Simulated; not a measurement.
# Mn2O4H2, PBE: a self-consistent calculation at fixed positions

Program: an electronic-structure code (development build), plane waves with its own PAW datasets. The cell is a known structure type with other elements put in, at an estimated volume. It was generated, and needn't be a real material.

## Input

Lengths are in Å, energies in eV and positions fractional. Keys for the starting density, mixing and convergence are left out.

```yaml
crystal:
  lattice:
    - [4.95655146, 0.0, 0.0]
    - [0.0, 4.3804967, 0.0]
    - [0.0, 0.0, 3.01401325]
  atoms:
    - { symbol: Mn, position: [0.0, 0.256, 0.0], spin: 4.5, spin_axis: [0.0, 0.0, 1.0] }
    - { symbol: Mn, position: [0.5, 0.744, 0.5], spin: 4.5, spin_axis: [0.0, 0.0, 1.0] }
    - { symbol: O, position: [0.364, 0.469, 0.0] }
    - { symbol: O, position: [0.864, 0.531, 0.5] }
    - { symbol: O, position: [0.667, 0.003, 0.0] }
    - { symbol: O, position: [0.167, 0.997, 0.5] }
    - { symbol: H, position: [0.5275, 0.211, 0.0] }
    - { symbol: H, position: [0.0275, 0.789, 0.5] }
kpoints:
  mp_grid: { grid: [4, 4, 6], shift: [0.0, 0.5, 0.5] }
magnetization:
  noncollinear: true
  spin_orbit: false
scf:
  occupations: { method: fermi_dirac }
hamiltonian:
  pseudopotentials: { kind: paw }
  xc: pbe
basis:
  ecutwfc: 420
```

## Result

- Free energy: -10099.9885 eV per cell, -1262.4986 eV per atom (its zero depends on the PAW datasets)
- Energy extrapolated to zero smearing: -10099.9536 eV per cell
- Valence electrons: 56
- k-points at the start of the run: 18
- Spin: spinor wavefunctions
- Total spin moment of the cell: about (0.0, 0.0, 8.0) μB

Electrons near each atom are the smooth valence density's integral over a sphere (radii in Å: Mn 1.40, O 0.95, H 0.66). The spheres may overlap, only waves up to 11 Å⁻¹ are summed, and the values aren't ionic charges. The spin moments are the program's own, under a smooth weight round each atom that overlaps its neighbours', so an atom can show some of a neighbour's spin and they needn't add up to the total.

| Atom | Electrons | Spin moment (x, y, z), μB |
|---|---|---|
| Mn 1 | 14.75 | 0.00, 0.00, 3.54 |
| Mn 2 | 14.75 | 0.00, 0.00, 3.54 |
| O 3 | 5.70 | 0.00, 0.00, 0.42 |
| O 4 | 5.70 | 0.00, 0.00, 0.42 |
| O 5 | 5.80 | 0.00, 0.00, 0.43 |
| O 6 | 5.80 | 0.00, 0.00, 0.43 |
| H 7 | 0.80 | 0.00, 0.00, 0.13 |
| H 8 | 0.80 | 0.00, 0.00, 0.13 |

Long-wave Fourier components of the smooth valence density, as its integral over the cell times exp(-iG·r), in electrons:

| h k l | d, Å | Re | Im |
|---|---|---|---|
| 0 1 0 | 4.380 | -0.44 | 0.00 |
| 1 1 0 | 3.282 | -1.03 | -19.1 |
| 1 -1 0 | 3.282 | 1.03 | 19.1 |
| 1 0 1 | 2.575 | 8.49 | 1.05 |
| 1 0 -1 | 2.575 | 8.49 | 1.05 |
| 0 1 1 | 2.483 | 0.00 | -20.6 |
| 0 1 -1 | 2.483 | 0.00 | -20.6 |
| 2 0 0 | 2.478 | 13.9 | 0.68 |
| 1 1 1 | 2.220 | 0.19 | 11.1 |
| 1 1 -1 | 2.220 | 0.19 | 11.1 |
| 1 -1 1 | 2.220 | 0.19 | 11.1 |
| 1 -1 -1 | 2.220 | 0.19 | 11.1 |
| 0 2 0 | 2.190 | -3.86 | 0.00 |
| 2 1 0 | 2.157 | -2.91 | -12.3 |

This state isn't known to be the ground state.
